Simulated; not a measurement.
# C4O4, PBE: a self-consistent calculation at fixed positions

Program: an electronic-structure code (development build), plane waves with its own PAW datasets. The cell is strained, with displaced atoms. It was generated, and needn't be a real material.

## Input

Lengths are in Å, energies in eV and positions fractional. Keys for the starting density, mixing and convergence are left out.

```yaml
crystal:
  lattice:
    - [5.6900576, 0.03051298, 0.04979696]
    - [0.03051298, 5.47961853, -0.1199575]
    - [0.04979696, -0.1199575, 5.65590442]
  atoms:
    - { symbol: C, position: [0.96004535, 0.94771087, 0.95233481] }
    - { symbol: C, position: [0.53847866, 0.01490853, 0.45261418] }
    - { symbol: C, position: [0.45856316, 0.54612461, 0.04596878] }
    - { symbol: C, position: [0.03181882, 0.45536494, 0.5490205] }
    - { symbol: O, position: [0.06125712, 0.07188508, 0.05939065] }
    - { symbol: O, position: [0.43191778, 0.93451835, 0.55866401] }
    - { symbol: O, position: [0.58712248, 0.43943324, 0.93711195] }
    - { symbol: O, position: [0.91487794, 0.53034154, 0.42639398] }
kpoints:
  mp_grid: { grid: [3, 4, 3], shift: [0.5, 0.5, 0.0] }
magnetization:
  spin_polarized: false
scf:
  occupations: { method: cold, width: 0.0321 }
  lower_state_search: "off"
hamiltonian:
  pseudopotentials: { kind: paw }
  xc: pbe
basis:
  ecutwfc: 420
```

## Result

- Free energy: -3263.3400 eV per cell, -407.9175 eV per atom (its zero depends on the PAW datasets)
- Energy extrapolated to zero smearing: -3263.3400 eV per cell
- Valence electrons: 40
- k-points at the start of the run: 18
- Spin: not polarised

Electrons near each atom are the smooth valence density's integral over a sphere (radii in Å: C 1.06, O 0.95). The spheres may overlap, only waves up to 11 Å⁻¹ are summed, and the values aren't ionic charges.

| Atom | Electrons |
|---|---|
| C 1 | 5.10 |
| C 2 | 5.75 |
| C 3 | 4.95 |
| C 4 | 5.15 |
| O 5 | 6.12 |
| O 6 | 6.35 |
| O 7 | 6.06 |
| O 8 | 6.14 |

Long-wave Fourier components of the smooth valence density, as its integral over the cell times exp(-iG·r), in electrons:

| h k l | d, Å | Re | Im |
|---|---|---|---|
| 1 0 0 | 5.689 | 0.18 | 1.43 |
| 0 0 1 | 5.651 | 0.16 | -0.31 |
| 0 1 0 | 5.476 | -0.43 | -0.41 |
| 1 0 1 | 4.046 | 1.00 | -3.32 |
| 0 1 -1 | 4.020 | 0.11 | -3.93 |
| 1 0 -1 | 3.974 | 0.62 | 3.61 |
| 1 1 0 | 3.968 | -0.15 | -7.50 |
| 1 -1 0 | 3.923 | -0.92 | -3.89 |
| 0 1 1 | 3.850 | -0.44 | -3.38 |
| 1 -1 1 | 3.290 | 23.0 | -1.11 |
| 1 1 -1 | 3.277 | 22.7 | 0.09 |
| 1 1 1 | 3.219 | 21.4 | 2.40 |
| 1 -1 -1 | 3.159 | 21.5 | -0.31 |
| 2 0 0 | 2.845 | 16.8 | 0.42 |

This state isn't known to be the ground state.
